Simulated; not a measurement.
# Se8Sc4Mn2, PBE: a self-consistent calculation at fixed positions

Program: an electronic-structure code (development build), plane waves with its own PAW datasets. The cell is a known structure type with other elements put in, then strained and with its atoms displaced. It was generated, and needn't be a real material.

## Input

Lengths are in Å, energies in eV and positions fractional. Keys for the starting density, mixing and convergence are left out.

```yaml
crystal:
  lattice:
    - [-0.068622, 5.625911, 5.496631]
    - [5.709456, -0.039177, 5.467185]
    - [5.637695, 5.524704, 0.032584]
  atoms:
    - { symbol: Se, position: [0.245539, 0.23879, 0.284505] }
    - { symbol: Se, position: [0.272384, 0.73279, 0.730117] }
    - { symbol: Se, position: [0.254279, 0.277855, 0.761388] }
    - { symbol: Se, position: [0.75445, 0.262746, 0.732313] }
    - { symbol: Se, position: [0.678347, 0.279767, 0.294801] }
    - { symbol: Se, position: [0.737058, 0.749852, 0.740406] }
    - { symbol: Se, position: [0.251881, 0.754868, 0.231143] }
    - { symbol: Se, position: [0.742476, 0.779341, 0.253898] }
    - { symbol: Sc, position: [0.514938, 0.529965, 0.484437] }
    - { symbol: Sc, position: [0.987095, 0.513514, 0.48936] }
    - { symbol: Sc, position: [0.496575, 0.491888, 0.021237] }
    - { symbol: Sc, position: [0.481598, 0.024308, 0.504262] }
    - { symbol: Mn, position: [0.104591, 0.116138, 0.135208] }
    - { symbol: Mn, position: [0.883797, 0.867211, 0.87477] }
kpoints:
  mp_grid: { grid: [3, 3, 3], shift: [0.0, 0.0, 0.5] }
magnetization:
  spin_polarized: false
scf:
  occupations: { method: fermi_dirac }
  lower_state_search: "off"
hamiltonian:
  pseudopotentials: { kind: paw }
  xc: pbe
basis:
  ecutwfc: 420
```

## Result

- Free energy: -60105.7922 eV per cell, -4293.2709 eV per atom (its zero depends on the PAW datasets)
- Energy extrapolated to zero smearing: -60105.4072 eV per cell
- Valence electrons: 202
- k-points at the start of the run: 14
- Spin: not polarised

Electrons near each atom are the smooth valence density's integral over a sphere (radii in Å: Se 1.40, Sc 1.40, Mn 1.40). The spheres may overlap, only waves up to 11 Å⁻¹ are summed, and the values aren't ionic charges.

| Atom | Electrons |
|---|---|
| Se 1 | 15.11 |
| Se 2 | 15.11 |
| Se 3 | 15.01 |
| Se 4 | 15.07 |
| Se 5 | 15.22 |
| Se 6 | 15.06 |
| Se 7 | 15.11 |
| Se 8 | 15.15 |
| Sc 9 | 9.61 |
| Sc 10 | 9.44 |
| Sc 11 | 9.46 |
| Sc 12 | 9.57 |
| Mn 13 | 14.17 |
| Mn 14 | 14.16 |

Long-wave Fourier components of the smooth valence density, as its integral over the cell times exp(-iG·r), in electrons:

| h k l | d, Å | Re | Im |
|---|---|---|---|
| 1 0 0 | 6.527 | -7.88 | -0.29 |
| 0 1 0 | 6.479 | -3.23 | 1.86 |
| 1 1 1 | 6.424 | 2.50 | 0.49 |
| 0 0 1 | 6.373 | -9.23 | -2.28 |
| 0 1 1 | 5.707 | 0.68 | 0.98 |
| 1 0 1 | 5.593 | 1.92 | -0.41 |
| 1 1 0 | 5.465 | 2.03 | 2.04 |
| 1 -1 0 | 4.045 | 26.5 | -3.36 |
| 1 2 1 | 3.949 | -21.8 | 3.84 |
| 1 1 2 | 3.946 | -24.4 | -14.3 |
| 1 0 -1 | 3.946 | 26.4 | -6.85 |
| 2 1 1 | 3.931 | -24.3 | 7.79 |
| 0 1 -1 | 3.887 | 23.2 | 9.62 |
| 1 -1 -1 | 3.447 | 38.5 | 7.32 |

This state isn't known to be the ground state.
